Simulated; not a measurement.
# B4Mo4, PBE: a self-consistent calculation at fixed positions

Program: an electronic-structure code (development build), plane waves with its own PAW datasets. The cell is a known structure type with other elements put in, at an estimated volume. It was generated, and needn't be a real material.

## Input

Lengths are in Å, energies in eV and positions fractional. Keys for the starting density, mixing and convergence are left out.

```yaml
crystal:
  lattice:
    - [6.50407, 0.0, 0.0]
    - [0.0, 3.15406, 0.0]
    - [0.0, 0.0, 4.695426]
  atoms:
    - { symbol: B, position: [0.028, 0.25, 0.611] }
    - { symbol: B, position: [0.472, 0.75, 0.111] }
    - { symbol: B, position: [0.528, 0.25, 0.889] }
    - { symbol: B, position: [0.972, 0.75, 0.389] }
    - { symbol: Mo, position: [0.18, 0.25, 0.125] }
    - { symbol: Mo, position: [0.32, 0.75, 0.625] }
    - { symbol: Mo, position: [0.68, 0.25, 0.375] }
    - { symbol: Mo, position: [0.82, 0.75, 0.875] }
kpoints:
  mp_grid: { grid: [3, 6, 4], shift: [0.5, 0.5, 0.5] }
magnetization:
  spin_polarized: false
scf:
  occupations: { method: gaussian, width: 0.0725 }
  lower_state_search: "off"
hamiltonian:
  pseudopotentials: { kind: paw }
  xc: pbe
basis:
  ecutwfc: 420
```

## Result

- Free energy: -20449.8563 eV per cell, -2556.2320 eV per atom (its zero depends on the PAW datasets)
- Energy extrapolated to zero smearing: -20449.8436 eV per cell
- Valence electrons: 68
- k-points at the start of the run: 12
- Spin: not polarised

Electrons near each atom are the smooth valence density's integral over a sphere (radii in Å: B 1.15, Mo 1.40). The spheres may overlap, only waves up to 11 Å⁻¹ are summed, and the values aren't ionic charges.

| Atom | Electrons |
|---|---|
| B 1 | 2.94 |
| B 2 | 2.94 |
| B 3 | 2.94 |
| B 4 | 2.94 |
| Mo 5 | 12.62 |
| Mo 6 | 12.62 |
| Mo 7 | 12.62 |
| Mo 8 | 12.62 |

Long-wave Fourier components of the smooth valence density, as the integral over the cell of the density times exp(-iG·r), in electrons:

| h k l | d, Å | Re | Im |
|---|---|---|---|
| 1 0 1 | 3.807 | 5.91 | 0.00 |
| 1 0 -1 | 3.807 | 5.91 | 0.00 |
| 2 0 0 | 3.252 | -15.5 | 0.00 |
| 2 0 1 | 2.673 | -13.6 | 0.00 |
| 2 0 -1 | 2.673 | 13.6 | 0.00 |
| 0 1 1 | 2.618 | -15.8 | 0.00 |
| 0 1 -1 | 2.618 | 15.8 | 0.00 |
| 1 1 1 | 2.429 | -14.6 | 0.00 |
| 1 1 -1 | 2.429 | -14.6 | 0.00 |
| 1 -1 1 | 2.429 | 14.6 | 0.00 |
| 1 -1 -1 | 2.429 | 14.6 | 0.00 |
| 0 0 2 | 2.348 | 0.50 | 0.00 |
| 2 1 0 | 2.264 | -17.4 | 0.00 |
| 2 -1 0 | 2.264 | 17.4 | 0.00 |

This state isn't known to be the ground state.
